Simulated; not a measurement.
# UHg2, r2SCAN: a self-consistent calculation at fixed positions

Program: an electronic-structure code (development build), plane waves with its own PAW datasets. The cell matches entry 2310959 of the Crystallography Open Database, at 1.040 times its volume per atom.

## Input

Lengths are in Å, energies in eV and positions fractional. Keys for the starting density, mixing and convergence are left out.

```yaml
crystal:
  lattice:
    - [5.055697, 0.0, 0.0]
    - [-2.527849, 4.378365, 0.0]
    - [0.0, 0.0, 3.272525]
  atoms:
    - { symbol: U, position: [0.0, 0.0, 0.0] }
    - { symbol: Hg, position: [0.3333, 0.6667, 0.5] }
    - { symbol: Hg, position: [0.6666, 0.3333, 0.5] }
kpoints:
  mp_grid: { grid: [4, 4, 6], shift: [0.0, 0.0, 0.5] }
magnetization:
  spin_polarized: false
scf:
  occupations: { method: fermi_dirac }
  lower_state_search: standard
hamiltonian:
  pseudopotentials: { kind: paw }
  xc: r2scan
basis:
  ecutwfc: 500
```

## Result

- Free energy: -41753.9053 eV per cell, -13917.9684 eV per atom (its zero depends on the PAW datasets)
- Energy extrapolated to zero smearing: -41753.7787 eV per cell
- Valence electrons: 54
- k-points at the start of the run: 21
- Spin: not polarised

Electrons near each atom are the smooth valence density's integral over a sphere (radii in Å: U 1.40, Hg 1.40). The spheres may overlap, only waves up to 11 Å⁻¹ are summed, and the values aren't ionic charges.

| Atom | Electrons |
|---|---|
| U 1 | 10.83 |
| Hg 2 | 18.70 |
| Hg 3 | 18.70 |

Long-wave Fourier components of the smooth valence density, as the integral over the cell of the density times exp(-iG·r), in electrons:

| h k l | d, Å | Re | Im |
|---|---|---|---|
| 0 1 0 | 4.378 | -7.13 | 0.00 |
| 1 0 0 | 4.378 | -7.14 | -0.01 |
| 1 -1 0 | 4.378 | -7.14 | -0.01 |
| 0 0 1 | 3.272 | -20.7 | 0.00 |
| 0 1 1 | 2.621 | 15.1 | 0.00 |
| 0 1 -1 | 2.621 | 15.1 | 0.00 |
| 1 0 1 | 2.621 | 15.1 | 0.00 |
| 1 0 -1 | 2.621 | 15.1 | 0.00 |
| 1 -1 1 | 2.621 | 15.1 | 0.00 |
| 1 -1 -1 | 2.621 | 15.1 | 0.00 |
| 1 1 0 | 2.528 | 25.2 | 0.01 |
| 1 -2 0 | 2.528 | 25.2 | 0.01 |
| 2 -1 0 | 2.528 | 25.2 | 0.01 |
| 0 2 0 | 2.189 | -5.99 | 0.00 |

This state isn't known to be the ground state.
